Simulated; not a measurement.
# Ce2, r2SCAN +U: a self-consistent calculation at fixed positions

Program: an electronic-structure code (development build), plane waves with its own PAW datasets. The cell matches entry 1533274 of the Crystallography Open Database, at 1.000 times its volume per atom.

## Input

Lengths are in Å, energies in eV and positions fractional. Keys for the starting density, mixing and convergence are left out.

```yaml
crystal:
  lattice:
    - [1.547, 3.0035, 0.0]
    - [1.547, -3.0035, 0.0]
    - [0.0, 0.0, -5.246]
  atoms:
    - { symbol: Ce, position: [0.105, 0.895, 0.75] }
    - { symbol: Ce, position: [0.895, 0.105, 0.25] }
kpoints:
  mp_grid: { grid: [6, 6, 4], shift: [0.0, 0.0, 0.0] }
magnetization:
  spin_polarized: false
scf:
  occupations: { method: gaussian, width: 0.2782 }
hamiltonian:
  pseudopotentials: { kind: paw }
  xc: r2scan
  hubbard:
    projectors: all-electron-ortho-atomic
    sites: [{ species: Ce, l: f, u_eff: 7.41 }]
basis:
  ecutwfc: 500
```

## Result

- Free energy: -13173.9963 eV per cell, -6586.9981 eV per atom (its zero depends on the PAW datasets)
- Energy extrapolated to zero smearing: -13173.9479 eV per cell
- Valence electrons: 24
- k-points at the start of the run: 76 (the crystal's symmetry wasn't imposed)
- Spin: not polarised

Electrons near each atom are the smooth valence density's integral over a sphere (radii in Å: Ce 1.40). The spheres may overlap, only waves up to 11 Å⁻¹ are summed, and the values aren't ionic charges.

| Atom | Electrons |
|---|---|
| Ce 1 | 9.63 |
| Ce 2 | 9.63 |

Eigenvalues of the Hubbard occupation matrices (for one spin):

- Ce 1 4f: 0.01 0.01 0.02 0.02 0.05 0.06 0.08
- Ce 2 4f: 0.01 0.01 0.02 0.02 0.05 0.06 0.08

Long-wave Fourier components of the smooth valence density, as its integral over the cell times exp(-iG·r), in electrons:

| h k l | d, Å | Re | Im |
|---|---|---|---|
| 1 -1 0 | 3.003 | 2.21 | 0.00 |
| 0 1 0 | 2.751 | 5.83 | 0.00 |
| 1 0 0 | 2.751 | 5.83 | 0.00 |
| 0 0 2 | 2.623 | -6.49 | 0.00 |
| 1 -1 1 | 2.607 | 6.20 | 0.00 |
| 1 -1 -1 | 2.607 | -6.20 | 0.00 |
| 0 1 1 | 2.436 | -3.28 | 0.00 |
| 0 1 -1 | 2.436 | 3.27 | 0.00 |
| 1 0 1 | 2.436 | 3.28 | 0.00 |
| 1 0 -1 | 2.436 | -3.27 | 0.00 |
| 1 -1 2 | 1.976 | -0.57 | 0.00 |
| 1 -1 -2 | 1.976 | -0.57 | 0.00 |
| 0 1 2 | 1.898 | -1.44 | 0.00 |
| 0 1 -2 | 1.898 | -1.44 | 0.00 |

This state isn't known to be the ground state.
